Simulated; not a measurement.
# Ag3IS, HSE06 with spin-orbit coupling: a self-consistent calculation at fixed positions

Program: an electronic-structure code (development build), plane waves with its own PAW datasets. The cell matches entry 2107121 of the Crystallography Open Database, at 1.013 times its volume per atom.

## Input

Lengths are in Å, energies in eV and positions fractional. Keys for the starting density, mixing and convergence are left out.

```yaml
crystal:
  lattice:
    - [4.902463, 0.0, 0.0]
    - [0.0, 4.902463, 0.0]
    - [0.0, 0.0, 4.902463]
  atoms:
    - { symbol: Ag, position: [0.515, 0.399, 0.016] }
    - { symbol: Ag, position: [0.016, 0.515, 0.399] }
    - { symbol: Ag, position: [0.399, 0.016, 0.515] }
    - { symbol: I, position: [0.0, 0.0, 0.0] }
    - { symbol: S, position: [0.536, 0.536, 0.536] }
kpoints:
  mp_grid: { grid: [2, 2, 2], shift: [0, 0, 0] }
magnetization:
  noncollinear: true
  spin_orbit: true
scf:
  occupations: { method: fermi_dirac }
hamiltonian:
  pseudopotentials: { kind: paw_fr }
  xc: hse06
basis:
  ecutwfc: 420
```

## Result

The hybrid ran on the mesh above. Its free energy and density were then corrected to a 4×4×4 mesh, by adding the change that a PBE run showed between the two meshes.

- Free energy: -31197.4520 eV per cell, -6239.4904 eV per atom (its zero depends on the PAW datasets)
- Valence electrons: 80
- k-points at the start of the run: 4
- Spin: spinor wavefunctions, with every site's spin moment under 0.01 μB

Electrons near each atom are the smooth valence density's integral over a sphere (radii in Å: Ag 1.40, I 1.40, S 1.32). The spheres may overlap, only waves up to 11 Å⁻¹ are summed, and the values aren't ionic charges.

| Atom | Electrons |
|---|---|
| Ag 1 | 18.00 |
| Ag 2 | 18.00 |
| Ag 3 | 18.00 |
| I 4 | 15.10 |
| S 5 | 5.44 |

Long-wave Fourier components of the smooth valence density, as its integral over the cell times exp(-iG·r), in electrons:

| h k l | d, Å | Re | Im |
|---|---|---|---|
| 0 0 1 | 4.902 | -3.59 | -8.62 |
| 0 1 0 | 4.902 | -3.59 | -8.62 |
| 1 0 0 | 4.902 | -3.59 | -8.62 |
| 0 1 1 | 3.467 | 0.60 | 1.32 |
| 0 1 -1 | 3.467 | 0.77 | -18.5 |
| 1 0 1 | 3.467 | 0.60 | 1.32 |
| 1 0 -1 | 3.467 | 0.77 | 18.5 |
| 1 1 0 | 3.467 | 0.60 | 1.32 |
| 1 -1 0 | 3.467 | 0.77 | -18.5 |
| 1 1 1 | 2.830 | 40.7 | 17.0 |
| 1 1 -1 | 2.830 | 35.1 | 5.96 |
| 1 -1 1 | 2.830 | 35.1 | 5.96 |
| 1 -1 -1 | 2.830 | 35.1 | -5.96 |
| 0 0 2 | 2.451 | 33.9 | 5.36 |

This state isn't known to be the ground state.
